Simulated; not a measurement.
# Be2Te2, a composed functional: a self-consistent calculation at fixed positions

Program: an electronic-structure code (development build), plane waves with its own PAW datasets. The cell is strained, with displaced atoms. It was generated, and needn't be a real material.

## Input

Lengths are in Å, energies in eV and positions fractional. Keys for the starting density, mixing and convergence are left out.

```yaml
crystal:
  lattice:
    - [-2.767326, -0.068792, 2.764166]
    - [2.813645, -0.032965, 2.810484]
    - [0.035827, 5.580095, -0.101758]
  atoms:
    - { symbol: Be, position: [0.046804, 0.999567, 0.025473] }
    - { symbol: Be, position: [0.4901, 0.477875, 0.526697] }
    - { symbol: Te, position: [0.973603, 0.553475, 0.259908] }
    - { symbol: Te, position: [0.531863, 0.011519, 0.756763] }
kpoints:
  mp_grid: { grid: [3, 3, 2], shift: [0, 0, 0] }
magnetization:
  spin_polarized: false
scf:
  occupations: { method: fermi_dirac }
hamiltonian:
  pseudopotentials: { kind: paw }
  xc:
    exchange: pbe
    correlation: pbe
    exx: { coeff: 0.355, omega: 0.28 }
basis:
  ecutwfc: 420
```

## Result

The hybrid ran on the mesh above. Its free energy and density were then corrected to a 5×5×3 mesh, by adding the change that a PBE run showed between the two meshes.

- Free energy: -14159.8527 eV per cell, -3539.9632 eV per atom (its zero depends on the PAW datasets)
- Valence electrons: 36
- k-points at the start of the run: 10
- Spin: not polarised

Electrons near each atom are the smooth valence density's integral over a sphere (radii in Å: Be 1.31, Te 1.40). The spheres may overlap, only waves up to 11 Å⁻¹ are summed, and the values aren't ionic charges.

| Atom | Electrons |
|---|---|
| Be 1 | 1.96 |
| Be 2 | 1.97 |
| Te 3 | 14.32 |
| Te 4 | 14.33 |

Long-wave Fourier components of the smooth valence density, as its integral over the cell times exp(-iG·r), in electrons:

| h k l | d, Å | Re | Im |
|---|---|---|---|
| 0 0 1 | 5.577 | -0.26 | 0.02 |
| 0 1 0 | 3.976 | 0.61 | 2.84 |
| 1 0 0 | 3.910 | 0.04 | 3.82 |
| 0 1 -1 | 3.264 | -1.71 | -19.6 |
| 1 0 -1 | 3.255 | 0.63 | 19.9 |
| 0 1 1 | 3.212 | 6.30 | 19.0 |
| 1 0 1 | 3.150 | -0.16 | -19.6 |
| 1 -1 0 | 2.790 | -15.6 | -3.26 |
| 0 0 2 | 2.788 | -16.7 | 1.57 |
| 1 1 0 | 2.786 | -16.3 | 3.84 |
| 1 1 -1 | 2.529 | 0.97 | -0.25 |
| 1 -1 -1 | 2.509 | 4.88 | 1.13 |
| 1 -1 1 | 2.482 | -4.65 | -0.68 |
| 1 1 1 | 2.456 | -0.62 | 0.08 |

This state isn't known to be the ground state.
